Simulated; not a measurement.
# Ge4Co2, PBE: a self-consistent calculation at fixed positions

Program: an electronic-structure code (development build), plane waves with its own PAW datasets. The cell is a known structure type with other elements put in, then strained and with its atoms displaced. It was generated, and needn't be a real material.

## Input

Lengths are in Å, energies in eV and positions fractional. Keys for the starting density, mixing and convergence are left out.

```yaml
crystal:
  lattice:
    - [-2.884597, 2.884161, 2.469919]
    - [2.883017, -2.884683, 2.468685]
    - [2.882461, 2.882548, -2.470528]
  atoms:
    - { symbol: Ge, position: [0.701123, 0.181983, 0.814828] }
    - { symbol: Ge, position: [0.139158, 0.339317, 0.514971] }
    - { symbol: Ge, position: [0.348801, 0.81514, 0.260903] }
    - { symbol: Ge, position: [0.89207, 0.668378, 0.557097] }
    - { symbol: Co, position: [0.251064, 0.242598, 0.014187] }
    - { symbol: Co, position: [0.773437, 0.771639, 0.044935] }
kpoints:
  mp_grid: { grid: [5, 5, 5], shift: [0.0, 0.0, 0.5] }
magnetization:
  spin_polarized: false
scf:
  occupations: { method: fermi_dirac }
  lower_state_search: "off"
hamiltonian:
  pseudopotentials: { kind: paw }
  xc: pbe
basis:
  ecutwfc: 420
```

## Result

- Free energy: -27431.8829 eV per cell, -4571.9805 eV per atom (its zero depends on the PAW datasets)
- Energy extrapolated to zero smearing: -27431.8362 eV per cell
- Valence electrons: 90
- k-points at the start of the run: 63
- Spin: not polarised

Electrons near each atom are the smooth valence density's integral over a sphere (radii in Å: Ge 1.40, Co 1.39). The spheres may overlap, only waves up to 11 Å⁻¹ are summed, and the values aren't ionic charges.

| Atom | Electrons |
|---|---|
| Ge 1 | 13.27 |
| Ge 2 | 13.28 |
| Ge 3 | 13.25 |
| Ge 4 | 13.25 |
| Co 5 | 17.13 |
| Co 6 | 17.10 |

Long-wave Fourier components of the smooth valence density, as its integral over the cell times exp(-iG·r), in electrons:

| h k l | d, Å | Re | Im |
|---|---|---|---|
| 1 -1 0 | 4.079 | 11.9 | 2.38 |
| 0 0 1 | 4.076 | 10.1 | -1.18 |
| 1 0 -1 | 3.752 | 3.43 | -0.37 |
| 0 1 -1 | 3.751 | -4.45 | -1.72 |
| 1 0 0 | 3.751 | 7.76 | -0.16 |
| 0 1 0 | 3.749 | 0.29 | 0.23 |
| 1 -1 1 | 2.883 | 20.1 | -3.83 |
| 1 -1 -1 | 2.883 | 13.6 | 2.45 |
| 1 1 -1 | 2.469 | 9.26 | 1.67 |
| 2 -1 -1 | 2.287 | -28.2 | 0.19 |
| 2 -1 0 | 2.287 | 22.1 | -4.98 |
| 1 -2 1 | 2.286 | 27.1 | -9.61 |
| 0 1 -2 | 2.286 | -22.5 | -10.7 |
| 1 0 -2 | 2.286 | 16.2 | 5.70 |

This state isn't known to be the ground state.
